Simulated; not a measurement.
# MnI2, r2SCAN0: a self-consistent calculation at fixed positions

Program: an electronic-structure code (development build), plane waves with its own PAW datasets. The cell is strained, with displaced atoms. It was generated, and needn't be a real material.

## Input

Lengths are in Å, energies in eV and positions fractional. Keys for the starting density, mixing and convergence are left out.

```yaml
crystal:
  lattice:
    - [4.078415, -0.00524, -0.024985]
    - [-2.043745, 3.588393, 0.012932]
    - [-0.040962, 0.000832, 6.661702]
  atoms:
    - { symbol: Mn, position: [0.943209, 0.01076, 0.97677], spin: 4.5 }
    - { symbol: I, position: [0.345058, 0.613067, 0.267909], spin: 0.0 }
    - { symbol: I, position: [0.599743, 0.379413, 0.766194], spin: 0.0 }
kpoints:
  mp_grid: { grid: [3, 3, 2], shift: [0, 0, 0] }
magnetization:
  spin_polarized: true
scf:
  occupations: { method: fermi_dirac }
hamiltonian:
  pseudopotentials: { kind: paw }
  xc: r2scan0
basis:
  ecutwfc: 500
```

## Result

The hybrid ran on the mesh above. Its free energy and density were then corrected to a 5×5×3 mesh, by adding the change that an r2SCAN run showed between the two meshes.

- Free energy: -18961.7724 eV per cell, -6320.5908 eV per atom (its zero depends on the PAW datasets)
- Valence electrons: 49
- k-points at the start of the run: 10
- Spin: collinear
- Total spin moment of the cell: about 5.0 μB

Electrons near each atom are the smooth valence density's integral over a sphere (radii in Å: Mn 1.40, I 1.40). The spheres may overlap, only waves up to 11 Å⁻¹ are summed, and the values aren't ionic charges. The spin moments are the program's own, from other spheres that don't overlap.

| Atom | Electrons | Spin moment, μB |
|---|---|---|
| Mn 1 | 13.79 | 4.55 |
| I 2 | 15.14 | 0.07 |
| I 3 | 15.22 | 0.06 |

Long-wave Fourier components of the smooth valence density, as its integral over the cell times exp(-iG·r), in electrons:

| h k l | d, Å | Re | Im |
|---|---|---|---|
| 0 0 1 | 6.661 | 13.2 | 1.87 |
| 0 1 0 | 3.586 | -6.06 | -1.17 |
| 1 -1 0 | 3.549 | 11.0 | 4.73 |
| 1 0 0 | 3.541 | -5.35 | 1.14 |
| 0 0 2 | 3.331 | -11.1 | 7.85 |
| 0 1 1 | 3.158 | 24.7 | -0.35 |
| 0 1 -1 | 3.157 | -3.70 | -4.10 |
| 1 -1 -1 | 3.146 | -10.2 | -2.44 |
| 1 0 -1 | 3.141 | 24.8 | 6.39 |
| 1 -1 1 | 3.118 | 29.7 | 6.60 |
| 1 0 1 | 3.113 | -5.76 | 4.09 |
| 1 -1 -2 | 2.442 | 8.39 | 1.00 |
| 0 1 2 | 2.441 | 20.7 | -0.24 |
| 0 1 -2 | 2.440 | 20.4 | -0.27 |

This state isn't known to be the ground state.
